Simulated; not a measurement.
# N2CeSr, a composed functional: a self-consistent calculation at fixed positions

Program: an electronic-structure code (development build), plane waves with its own PAW datasets. The cell is strained, with displaced atoms. It was generated, and needn't be a real material.

## Input

Lengths are in Å, energies in eV and positions fractional. Keys for the starting density, mixing and convergence are left out.

```yaml
crystal:
  lattice:
    - [1.780566, 3.084361, 0.002519]
    - [-1.775818, 3.08162, -1.3e-05]
    - [-1.773216, 1.028682, 5.870406]
  atoms:
    - { symbol: "N", position: [0.252734, 0.541291, 0.706569] }
    - { symbol: "N", position: [0.755536, 0.476822, 0.277902] }
    - { symbol: Ce, position: [0.487122, 0.015594, 0.511632] }
    - { symbol: Sr, position: [0.995741, 0.976937, 0.002524] }
kpoints:
  mp_grid: { grid: [6, 6, 3], shift: [0.0, 0.5, 0.0] }
magnetization:
  spin_polarized: false
scf:
  occupations: { method: fermi_dirac, width: 0.1089 }
  lower_state_search: "off"
hamiltonian:
  pseudopotentials: { kind: paw }
  xc: { exchange: { rpbe: 0.24, slater: 0.76 }, correlation: pbe }
basis:
  ecutwfc: 420
```

## Result

- Free energy: -10578.3177 eV per cell, -2644.5794 eV per atom (its zero depends on the PAW datasets)
- Energy extrapolated to zero smearing: -10578.3152 eV per cell
- Valence electrons: 32
- k-points at the start of the run: 54
- Spin: not polarised

Electrons near each atom are the smooth valence density's integral over a sphere (radii in Å: N 1.02, Ce 1.40, Sr 1.40). The spheres may overlap, only waves up to 11 Å⁻¹ are summed, and the values aren't ionic charges.

| Atom | Electrons |
|---|---|
| N 1 | 4.79 |
| N 2 | 4.70 |
| Ce 3 | 9.55 |
| Sr 4 | 8.22 |

Long-wave Fourier components of the smooth valence density, as its integral over the cell times exp(-iG·r), in electrons:

| h k l | d, Å | Re | Im |
|---|---|---|---|
| 0 0 1 | 5.871 | -3.31 | 0.41 |
| 1 0 0 | 3.037 | 0.20 | -0.27 |
| 1 1 0 | 3.036 | 1.44 | 0.78 |
| 0 1 1 | 3.032 | 0.31 | 1.40 |
| 0 0 2 | 2.936 | 2.73 | -1.41 |
| 1 1 1 | 2.911 | 2.00 | 0.55 |
| 1 0 -1 | 2.908 | 2.17 | 1.36 |
| 0 1 0 | 2.907 | 2.13 | 0.60 |
| 1 0 1 | 2.527 | 12.6 | 0.20 |
| 1 1 -1 | 2.525 | 12.1 | 0.13 |
| 0 1 2 | 2.522 | 12.4 | -0.11 |
| 1 1 2 | 2.321 | 1.94 | 0.88 |
| 0 1 -1 | 2.319 | 2.72 | 0.35 |
| 1 0 -2 | 2.318 | 2.87 | -0.66 |

This state isn't known to be the ground state.
